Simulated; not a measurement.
# Ba2YCu4O8, PBE +U: a self-consistent calculation at fixed positions

Program: an electronic-structure code (development build), plane waves with its own PAW datasets. The cell matches entry 1559344 of the Crystallography Open Database, at 0.989 times its volume per atom.

## Input

Lengths are in Å, energies in eV and positions fractional. Keys for the starting density, mixing and convergence are left out.

```yaml
crystal:
  lattice:
    - [-3.81985065, 0.0, 0.0]
    - [0.0, -1.92686259, 13.52490158]
    - [0.0, 1.92686259, 13.52490158]
  atoms:
    - { symbol: Ba, position: [0.5, 0.6367, 0.6367] }
    - { symbol: Ba, position: [0.5, 0.3633, 0.3633] }
    - { symbol: "Y", position: [0.5, 0.5, 0.5] }
    - { symbol: Cu, position: [0.0, 0.2123, 0.2123], spin: 1.0 }
    - { symbol: Cu, position: [0.0, 0.7877, 0.7877], spin: 1.0 }
    - { symbol: Cu, position: [0.0, 0.0613, 0.0613], spin: 1.0 }
    - { symbol: Cu, position: [0.0, 0.9387, 0.9387], spin: 1.0 }
    - { symbol: O, position: [0.0, 0.1447, 0.1447] }
    - { symbol: O, position: [0.0, 0.8553, 0.8553] }
    - { symbol: O, position: [0.5, 0.0526, 0.0526] }
    - { symbol: O, position: [0.5, 0.9474, 0.9474] }
    - { symbol: O, position: [0.0, 0.5537, 0.5537] }
    - { symbol: O, position: [0.0, 0.4463, 0.4463] }
    - { symbol: O, position: [0.0, 0.7194, 0.7194] }
    - { symbol: O, position: [0.0, 0.2806, 0.2806] }
kpoints:
  mp_grid: { grid: [5, 5, 5], shift: [0.0, 0.0, 0.0] }
magnetization:
  spin_polarized: true
scf:
  occupations: { method: tetrahedron }
hamiltonian:
  pseudopotentials: { kind: paw }
  xc: pbe
  hubbard:
    projectors: all-electron-ortho-atomic
    sites: [{ species: Cu, l: d, u_eff: 6.82 }]
basis:
  ecutwfc: 420
```

## Result

- Free energy: -46786.7460 eV per cell, -3119.1164 eV per atom (its zero depends on the PAW datasets)
- Valence electrons: 155
- k-points at the start of the run: 63 (the crystal's symmetry wasn't imposed)
- Spin: collinear
- Total spin moment of the cell: about 0.0 μB

Electrons near each atom are the smooth valence density's integral over a sphere (radii in Å: Ba 1.40, Y 1.40, Cu 1.40, O 0.95). The spheres may overlap, only waves up to 11 Å⁻¹ are summed, and the values aren't ionic charges. The spin moments are the program's own, from other spheres that don't overlap.

| Atom | Electrons | Spin moment, μB |
|---|---|---|
| Ba 1 | 7.39 | 0.00 |
| Ba 2 | 7.39 | 0.00 |
| Y 3 | 8.97 | 0.00 |
| Cu 4 | 19.49 | 0.44 |
| Cu 5 | 19.49 | -0.44 |
| Cu 6 | 19.22 | -0.58 |
| Cu 7 | 19.22 | 0.58 |
| O 8 | 5.67 | 0.04 |
| O 9 | 5.67 | -0.04 |
| O 10 | 5.71 | -0.10 |
| O 11 | 5.71 | 0.10 |
| O 12 | 5.71 | -0.09 |
| O 13 | 5.71 | 0.09 |
| O 14 | 5.66 | 0.04 |
| O 15 | 5.66 | -0.04 |

Long-wave Fourier components of the smooth valence density, as its integral over the cell times exp(-iG·r), in electrons:

| h k l | d, Å | Re | Im |
|---|---|---|---|
| 0 1 1 | 13.525 | 6.03 | 0.00 |
| 0 2 2 | 6.763 | 19.3 | 0.00 |
| 0 3 3 | 4.508 | -20.7 | 0.00 |
| 1 0 0 | 3.820 | 66.9 | 0.00 |
| 0 1 0 | 3.815 | 27.9 | 0.00 |
| 0 0 1 | 3.815 | 27.9 | 0.00 |
| 1 1 1 | 3.676 | -22.3 | 0.00 |
| 1 -1 -1 | 3.676 | -22.3 | 0.00 |
| 0 2 1 | 3.544 | -9.85 | 0.00 |
| 0 1 2 | 3.544 | -9.85 | 0.00 |
| 0 4 4 | 3.381 | -38.4 | 0.00 |
| 1 2 2 | 3.326 | 18.5 | 0.00 |
| 1 -2 -2 | 3.326 | 18.5 | 0.00 |
| 0 3 2 | 3.139 | 5.70 | 0.00 |

This state isn't known to be the ground state.
